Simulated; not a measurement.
# P2SbPdSr, r2SCAN: a self-consistent calculation at fixed positions

Program: an electronic-structure code (development build), plane waves with its own PAW datasets. The cell is a crystal's, with a point defect. It was generated, and needn't be a real material.

## Input

Lengths are in Å, energies in eV and positions fractional. Keys for the starting density, mixing and convergence are left out.

```yaml
crystal:
  lattice:
    - [0.005347, 4.55105, 0.002544]
    - [4.653328, 0.005347, 0.007498]
    - [2.320746, 2.275283, -5.199716]
  atoms:
    - { symbol: P, position: [0.370651, 0.37785, 0.242082] }
    - { symbol: P, position: [0.588117, 0.624472, 0.755023] }
    - { symbol: Sb, position: [0.768901, 0.26782, 0.488964] }
    - { symbol: Pd, position: [0.244324, 0.755156, 0.489702] }
    - { symbol: Sr, position: [0.99645, 0.033415, 0.995551] }
kpoints:
  mp_grid: { grid: [4, 4, 4], shift: [0.0, 0.0, 0.0] }
magnetization:
  spin_polarized: false
scf:
  occupations: { method: gaussian, width: 0.0158 }
  lower_state_search: "off"
hamiltonian:
  pseudopotentials: { kind: paw }
  xc: r2scan
basis:
  ecutwfc: 500
```

## Result

- Free energy: -18559.6904 eV per cell, -3711.9381 eV per atom (its zero depends on the PAW datasets)
- Energy extrapolated to zero smearing: -18559.6902 eV per cell
- Valence electrons: 53
- k-points at the start of the run: 36
- Spin: not polarised

Electrons near each atom are the smooth valence density's integral over a sphere (radii in Å: P 1.39, Sb 1.40, Pd 1.40, Sr 1.40). The spheres may overlap, only waves up to 11 Å⁻¹ are summed, and the values aren't ionic charges.

| Atom | Electrons |
|---|---|
| P 1 | 4.51 |
| P 2 | 4.45 |
| Sb 3 | 13.18 |
| Pd 4 | 17.28 |
| Sr 5 | 8.00 |

Long-wave Fourier components of the smooth valence density, as its integral over the cell times exp(-iG·r), in electrons:

| h k l | d, Å | Re | Im |
|---|---|---|---|
| 0 0 1 | 5.205 | -20.1 | -1.62 |
| 0 1 0 | 4.253 | 1.12 | 2.01 |
| 0 1 1 | 4.243 | 2.79 | -4.44 |
| 1 0 0 | 4.172 | 3.52 | -3.77 |
| 1 0 1 | 4.168 | 0.39 | 2.96 |
| 1 1 1 | 3.257 | -12.7 | 0.42 |
| 1 -1 0 | 3.250 | -12.9 | 0.95 |
| 0 1 -1 | 2.786 | 6.44 | -3.77 |
| 0 1 2 | 2.777 | 5.17 | 1.98 |
| 1 1 0 | 2.765 | 23.3 | -2.60 |
| 1 0 -1 | 2.761 | 4.63 | 2.95 |
| 1 -1 1 | 2.758 | 22.9 | 2.98 |
| 1 0 2 | 2.758 | 7.76 | -1.90 |
| 1 1 2 | 2.757 | 23.0 | 0.10 |

This state isn't known to be the ground state.
